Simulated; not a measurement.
# NaCrSe2, r2SCAN: a self-consistent calculation at fixed positions

Program: an electronic-structure code (development build), plane waves with its own PAW datasets. The cell is a known structure type with other elements put in, then strained and with its atoms displaced. It was generated, and needn't be a real material.

## Input

Lengths are in Å, energies in eV and positions fractional. Keys for the starting density, mixing and convergence are left out.

```yaml
crystal:
  lattice:
    - [1.77272, 3.185133, 0.028317]
    - [-1.870218, 3.241423, -0.021532]
    - [0.12362, -2.135021, 6.890539]
  atoms:
    - { symbol: Na, position: [0.501268, 0.48739, 0.474103] }
    - { symbol: Cr, position: [0.00474, 0.97902, 0.997726] }
    - { symbol: Se, position: [0.277838, 0.25341, 0.804082] }
    - { symbol: Se, position: [0.7378, 0.745138, 0.199482] }
kpoints:
  mp_grid: { grid: [6, 6, 3], shift: [0.5, 0.0, 0.0] }
magnetization:
  spin_polarized: false
scf:
  occupations: { method: fermi_dirac }
  lower_state_search: "off"
hamiltonian:
  pseudopotentials: { kind: paw }
  xc: r2scan
basis:
  ecutwfc: 500
```

## Result

- Free energy: -15829.6549 eV per cell, -3957.4137 eV per atom (its zero depends on the PAW datasets)
- Energy extrapolated to zero smearing: -15829.5491 eV per cell
- Valence electrons: 55
- k-points at the start of the run: 54
- Spin: not polarised

Electrons near each atom are the smooth valence density's integral over a sphere (radii in Å: Na 1.40, Cr 1.40, Se 1.40). The spheres may overlap, only waves up to 11 Å⁻¹ are summed, and the values aren't ionic charges.

| Atom | Electrons |
|---|---|
| Na 1 | 8.28 |
| Cr 2 | 13.33 |
| Se 3 | 15.16 |
| Se 4 | 15.19 |

Long-wave Fourier components of the smooth valence density, as the integral over the cell of the density times exp(-iG·r), in electrons:

| h k l | d, Å | Re | Im |
|---|---|---|---|
| 0 0 1 | 6.891 | 14.1 | -1.27 |
| 0 0 2 | 3.445 | -2.11 | 2.96 |
| 1 1 -1 | 3.173 | -1.08 | 1.60 |
| 0 1 0 | 3.161 | 2.27 | 0.75 |
| 1 0 0 | 3.103 | 0.04 | -0.08 |
| 0 1 -1 | 3.085 | -5.10 | 0.23 |
| 1 1 0 | 3.070 | -5.79 | 2.46 |
| 1 0 -1 | 2.973 | -5.45 | -0.74 |
| 1 1 -2 | 2.725 | 32.7 | -1.35 |
| 1 0 1 | 2.705 | 33.2 | -0.25 |
| 0 1 1 | 2.700 | 33.7 | 2.67 |
| 0 1 -2 | 2.563 | -9.20 | 2.07 |
| 1 1 1 | 2.540 | -6.69 | 0.05 |
| 1 0 -2 | 2.465 | -7.23 | 1.77 |

This state isn't known to be the ground state. Spin polarisation was switched off, and a magnetic state may lie much lower.
